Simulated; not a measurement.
# PrCo2B2, r2SCAN +U: a self-consistent calculation at fixed positions

Program: an electronic-structure code (development build), plane waves with its own PAW datasets. The cell matches entry 1511003 of the Crystallography Open Database, at 1.044 times its volume per atom.

## Input

Lengths are in Å, energies in eV and positions fractional. Keys for the starting density, mixing and convergence are left out.

```yaml
crystal:
  lattice:
    - [-1.82542066, 1.82542066, 5.04787021]
    - [1.82542066, -1.82542066, 5.04787021]
    - [1.82542066, 1.82542066, -5.04787021]
  atoms:
    - { symbol: Pr, position: [0.0, 0.0, 0.0], spin: 2.0 }
    - { symbol: Co, position: [0.75, 0.25, 0.5], spin: 3.0 }
    - { symbol: Co, position: [0.25, 0.75, 0.5], spin: 3.0 }
    - { symbol: B, position: [0.375, 0.375, 0.0] }
    - { symbol: B, position: [0.625, 0.625, 0.0] }
kpoints:
  mp_grid: { grid: [5, 5, 7], shift: [0.5, 0.5, 0.0] }
magnetization:
  spin_polarized: true
scf:
  occupations: { method: fermi_dirac }
hamiltonian:
  pseudopotentials: { kind: paw }
  xc: r2scan
  hubbard:
    projectors: all-electron-ortho-atomic
    sites:
      - { species: Co, l: d, u_eff: 2.53 }
      - { species: Pr, l: f, u_eff: 6.3 }
basis:
  ecutwfc: 500
```

## Result

- Free energy: -17521.7153 eV per cell, -3504.3431 eV per atom (its zero depends on the PAW datasets)
- Energy extrapolated to zero smearing: -17521.6702 eV per cell
- Valence electrons: 53
- k-points at the start of the run: 88 (the crystal's symmetry wasn't imposed)
- Spin: collinear
- Total spin moment of the cell: about 5.3 μB

Electrons near each atom are the smooth valence density's integral over a sphere (radii in Å: Pr 1.40, Co 1.39, B 1.15). The spheres may overlap, only waves up to 11 Å⁻¹ are summed, and the values aren't ionic charges. The spin moments are the program's own, from other spheres that don't overlap.

| Atom | Electrons | Spin moment, μB |
|---|---|---|
| Pr 1 | 10.49 | 2.01 |
| Co 2 | 16.90 | 1.77 |
| Co 3 | 16.90 | 1.77 |
| B 4 | 2.67 | -0.18 |
| B 5 | 2.67 | -0.18 |

Long-wave Fourier components of the smooth valence density, as its integral over the cell times exp(-iG·r), in electrons:

| h k l | d, Å | Re | Im |
|---|---|---|---|
| 1 1 -1 | 5.048 | -20.9 | 0.00 |
| 0 1 0 | 3.433 | 4.25 | 0.00 |
| 0 1 -1 | 3.433 | 4.33 | 0.00 |
| 1 0 0 | 3.433 | 4.22 | 0.00 |
| 1 0 -1 | 3.433 | 4.27 | 0.00 |
| 0 0 1 | 2.582 | -16.7 | 0.00 |
| 1 -1 0 | 2.582 | -16.7 | 0.00 |
| 2 2 -2 | 2.524 | 24.8 | 0.00 |
| 1 2 -2 | 2.474 | 5.36 | 0.00 |
| 1 2 -1 | 2.474 | 5.39 | 0.00 |
| 2 1 -2 | 2.474 | 5.39 | 0.00 |
| 2 1 -1 | 2.474 | 5.40 | 0.00 |
| 0 2 -1 | 2.298 | 24.8 | 0.00 |
| 1 1 0 | 2.298 | 24.8 | 0.00 |

This state isn't known to be the ground state. An open f shell has many self-consistent states, and a run often ends in a higher one.
